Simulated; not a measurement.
# Ti4P4, a composed functional: a self-consistent calculation at fixed positions

Program: an electronic-structure code (development build), plane waves with its own PAW datasets. The cell is a known structure type with other elements put in, at an estimated volume. It was generated, and needn't be a real material.

## Input

Lengths are in Å, energies in eV and positions fractional. Keys for the starting density, mixing and convergence are left out.

```yaml
crystal:
  lattice:
    - [6.110402, 0.0, 0.0]
    - [0.0, 5.617168, 0.0]
    - [0.0, 0.0, 3.181457]
  atoms:
    - { symbol: Ti, position: [0.175, 0.0, 0.25] }
    - { symbol: Ti, position: [0.825, 0.0, 0.75] }
    - { symbol: Ti, position: [0.675, 0.5, 0.75] }
    - { symbol: Ti, position: [0.325, 0.5, 0.25] }
    - { symbol: P, position: [0.62, 0.2, 0.25] }
    - { symbol: P, position: [0.38, 0.8, 0.75] }
    - { symbol: P, position: [0.12, 0.3, 0.75] }
    - { symbol: P, position: [0.88, 0.7, 0.25] }
kpoints:
  mp_grid: { grid: [3, 3, 6], shift: [0.5, 0.5, 0.0] }
magnetization:
  spin_polarized: false
scf:
  occupations: { method: cold, width: 0.1563 }
  lower_state_search: "off"
hamiltonian:
  pseudopotentials: { kind: paw }
  xc: { exchange: { pbe: 0.5, rpbe: 0.5 }, correlation: vwn5 }
basis:
  ecutwfc: 420
```

## Result

- Free energy: -13194.1388 eV per cell, -1649.2673 eV per atom (its zero depends on the PAW datasets)
- Energy extrapolated to zero smearing: -13194.1317 eV per cell
- Valence electrons: 68
- k-points at the start of the run: 16
- Spin: not polarised

Electrons near each atom are the smooth valence density's integral over a sphere (radii in Å: Ti 1.40, P 1.39). The spheres may overlap, only waves up to 11 Å⁻¹ are summed, and the values aren't ionic charges.

| Atom | Electrons |
|---|---|
| Ti 1 | 11.66 |
| Ti 2 | 11.66 |
| Ti 3 | 11.66 |
| Ti 4 | 11.66 |
| P 5 | 5.15 |
| P 6 | 5.15 |
| P 7 | 5.15 |
| P 8 | 5.15 |

Long-wave Fourier components of the smooth valence density, as the integral over the cell of the density times exp(-iG·r), in electrons:

| h k l | d, Å | Re | Im |
|---|---|---|---|
| 1 1 0 | 4.135 | 13.8 | 0.00 |
| 1 -1 0 | 4.135 | 13.8 | 0.00 |
| 2 0 0 | 3.055 | -17.3 | 0.00 |
| 1 0 1 | 2.822 | -20.5 | 0.00 |
| 1 0 -1 | 2.822 | 20.5 | 0.00 |
| 0 2 0 | 2.809 | 22.5 | 0.00 |
| 2 1 0 | 2.684 | -5.54 | 0.00 |
| 2 -1 0 | 2.684 | 5.54 | 0.00 |
| 1 2 0 | 2.552 | 2.08 | 0.00 |
| 1 -2 0 | 2.552 | -2.08 | 0.00 |
| 1 1 1 | 2.522 | 3.25 | 0.00 |
| 1 1 -1 | 2.522 | -3.25 | 0.00 |
| 1 -1 1 | 2.522 | -3.25 | 0.00 |
| 1 -1 -1 | 2.522 | 3.25 | 0.00 |

This state isn't known to be the ground state.
